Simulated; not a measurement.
# Os3Tb3Ga9, a composed functional +U: a self-consistent calculation at fixed positions

Program: an electronic-structure code (development build), plane waves with its own PAW datasets. The cell is disordered. It was generated, and needn't be a real material.

## Input

Lengths are in Å, energies in eV and positions fractional. Keys for the starting density, mixing and convergence are left out.

```yaml
crystal:
  lattice:
    - [6.52005, 1.342782, 0.522909]
    - [-1.591397, 7.522288, 0.567469]
    - [1.294925, -0.960775, 5.79379]
  atoms:
    - { symbol: Os, position: [0.026286, 0.610394, 0.068436] }
    - { symbol: Os, position: [0.730202, 0.621816, 0.477248] }
    - { symbol: Os, position: [0.162959, 0.750291, 0.441918] }
    - { symbol: Tb, position: [0.836608, 0.935248, 0.958616] }
    - { symbol: Tb, position: [0.376757, 0.827986, 0.829725] }
    - { symbol: Tb, position: [0.984987, 0.367737, 0.640974] }
    - { symbol: Ga, position: [0.726043, 0.232942, 0.340402] }
    - { symbol: Ga, position: [0.057903, 0.275015, 0.064016] }
    - { symbol: Ga, position: [0.541084, 0.688635, 0.173054] }
    - { symbol: Ga, position: [0.461422, 0.15424, 0.085193] }
    - { symbol: Ga, position: [0.457659, 0.980723, 0.400655] }
    - { symbol: Ga, position: [0.127082, 0.026769, 0.250051] }
    - { symbol: Ga, position: [0.377537, 0.44183, 0.996869] }
    - { symbol: Ga, position: [0.424788, 0.413745, 0.57503] }
    - { symbol: Ga, position: [0.793298, 0.954252, 0.493962] }
kpoints:
  mp_grid: { grid: [3, 3, 3], shift: [0.5, 0.5, 0.5] }
magnetization:
  spin_polarized: false
scf:
  occupations: { method: gaussian, width: 0.0678 }
hamiltonian:
  pseudopotentials: { kind: paw }
  xc:
    exchange: { pbe: { weight: 1.0, kappa: 0.458, mu: 0.2372 } }
    correlation: { pbe: { weight: 1.0, beta: 0.06 } }
  hubbard:
    projectors: all-electron-ortho-atomic
    sites: [{ species: Tb, l: f, u_eff: 4.67 }]
basis:
  ecutwfc: 420
```

## Result

- Free energy: -98071.0856 eV per cell, -6538.0724 eV per atom (its zero depends on the PAW datasets)
- Energy extrapolated to zero smearing: -98071.0722 eV per cell
- Valence electrons: 222
- k-points at the start of the run: 14
- Spin: not polarised

Electrons near each atom are the smooth valence density's integral over a sphere (radii in Å: Os 1.40, Tb 1.40, Ga 1.40). The spheres may overlap, only waves up to 11 Å⁻¹ are summed, and the values aren't ionic charges.

| Atom | Electrons |
|---|---|
| Os 1 | 14.72 |
| Os 2 | 14.74 |
| Os 3 | 14.67 |
| Tb 4 | 16.87 |
| Tb 5 | 16.88 |
| Tb 6 | 16.79 |
| Ga 7 | 12.30 |
| Ga 8 | 12.31 |
| Ga 9 | 12.29 |
| Ga 10 | 12.30 |
| Ga 11 | 12.36 |
| Ga 12 | 12.44 |
| Ga 13 | 12.29 |
| Ga 14 | 12.12 |
| Ga 15 | 12.35 |

Eigenvalues of the Hubbard occupation matrices (for one spin):

- Tb 4 4f: 0.03 0.04 0.06 1.00 1.00 1.00 1.00
- Tb 5 4f: 0.03 0.04 0.07 1.00 1.00 1.00 1.00
- Tb 6 4f: 0.02 0.04 0.11 1.00 1.00 1.00 1.00

Long-wave Fourier components of the smooth valence density, as its integral over the cell times exp(-iG·r), in electrons:

| h k l | d, Å | Re | Im |
|---|---|---|---|
| 0 1 0 | 7.640 | 6.25 | 12.9 |
| 1 0 0 | 6.455 | 0.04 | -2.33 |
| 0 0 1 | 5.765 | -0.56 | -25.3 |
| 1 1 0 | 5.017 | -3.18 | 1.19 |
| 1 0 1 | 4.979 | 6.40 | -16.9 |
| 0 1 -1 | 4.930 | 6.32 | 10.6 |
| 1 -1 0 | 4.849 | -6.29 | 16.3 |
| 1 -1 1 | 4.352 | -6.72 | 10.4 |
| 0 1 1 | 4.332 | 0.05 | -18.5 |
| 1 1 1 | 4.011 | -9.45 | 7.85 |
| 1 0 -1 | 3.840 | -1.63 | -21.1 |
| 0 2 0 | 3.820 | 1.67 | 17.3 |
| 1 1 -1 | 3.593 | -7.66 | 13.4 |
| 0 2 -1 | 3.401 | 38.0 | -13.2 |

This state isn't known to be the ground state.
